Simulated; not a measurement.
# Te4Pd2Ca2, r2SCAN with spin-orbit coupling: a self-consistent calculation at fixed positions

Program: an electronic-structure code (development build), plane waves with its own PAW datasets. The cell is a known structure type with other elements put in, then strained and with its atoms displaced. It was generated, and needn't be a real material.

## Input

Lengths are in Å, energies in eV and positions fractional. Keys for the starting density, mixing and convergence are left out.

```yaml
crystal:
  lattice:
    - [3.88779, -0.002069, 0.002741]
    - [1.946949, -5.748081, -0.00538]
    - [-0.005982, -0.00998, -8.53074]
  atoms:
    - { symbol: Te, position: [0.549296, 0.767354, 0.961617] }
    - { symbol: Te, position: [0.416709, 0.213971, 0.427142] }
    - { symbol: Te, position: [0.333292, 0.218506, 0.022905] }
    - { symbol: Te, position: [0.651039, 0.792837, 0.523097] }
    - { symbol: Pd, position: [0.044222, 0.844401, 0.771644] }
    - { symbol: Pd, position: [0.935647, 0.198151, 0.223345] }
    - { symbol: Ca, position: [0.764474, 0.332572, 0.75636] }
    - { symbol: Ca, position: [0.181448, 0.707605, 0.253221] }
kpoints:
  mp_grid: { grid: [5, 3, 2], shift: [0.5, 0.5, 0.5] }
magnetization:
  noncollinear: true
  spin_orbit: true
scf:
  occupations: { method: fermi_dirac, width: 0.0292 }
hamiltonian:
  pseudopotentials: { kind: paw_fr }
  xc: r2scan
basis:
  ecutwfc: 500
```

## Result

- Free energy: -45535.3161 eV per cell, -5691.9145 eV per atom (its zero depends on the PAW datasets)
- Energy extrapolated to zero smearing: -45535.3055 eV per cell
- Valence electrons: 120
- k-points at the start of the run: 15
- Spin: spinor wavefunctions, with every site's spin moment under 0.01 μB

Electrons near each atom are the smooth valence density's integral over a sphere (radii in Å: Te 1.40, Pd 1.40, Ca 1.40). The spheres may overlap, only waves up to 11 Å⁻¹ are summed, and the values aren't ionic charges.

| Atom | Electrons |
|---|---|
| Te 1 | 14.41 |
| Te 2 | 14.35 |
| Te 3 | 14.44 |
| Te 4 | 14.33 |
| Pd 5 | 17.47 |
| Pd 6 | 17.67 |
| Ca 7 | 8.48 |
| Ca 8 | 8.52 |

Long-wave Fourier components of the smooth valence density, as its integral over the cell times exp(-iG·r), in electrons:

| h k l | d, Å | Re | Im |
|---|---|---|---|
| 0 0 1 | 8.531 | 6.43 | -2.90 |
| 0 1 0 | 5.747 | 18.5 | -0.96 |
| 0 1 1 | 4.771 | -24.9 | -1.15 |
| 0 1 -1 | 4.761 | 24.4 | -3.26 |
| 0 0 2 | 4.265 | -0.67 | 8.29 |
| 1 1 0 | 3.684 | -3.06 | -3.21 |
| 1 0 0 | 3.682 | -3.28 | -0.59 |
| 0 1 2 | 3.429 | -2.60 | 4.69 |
| 0 1 -2 | 3.421 | 4.22 | 2.24 |
| 1 0 -1 | 3.383 | 11.7 | -8.80 |
| 1 1 -1 | 3.383 | 8.53 | -13.6 |
| 1 1 1 | 3.381 | 1.49 | -6.16 |
| 1 0 1 | 3.378 | -5.92 | -8.70 |
| 0 2 0 | 2.873 | -53.9 | 4.63 |

This state isn't known to be the ground state.
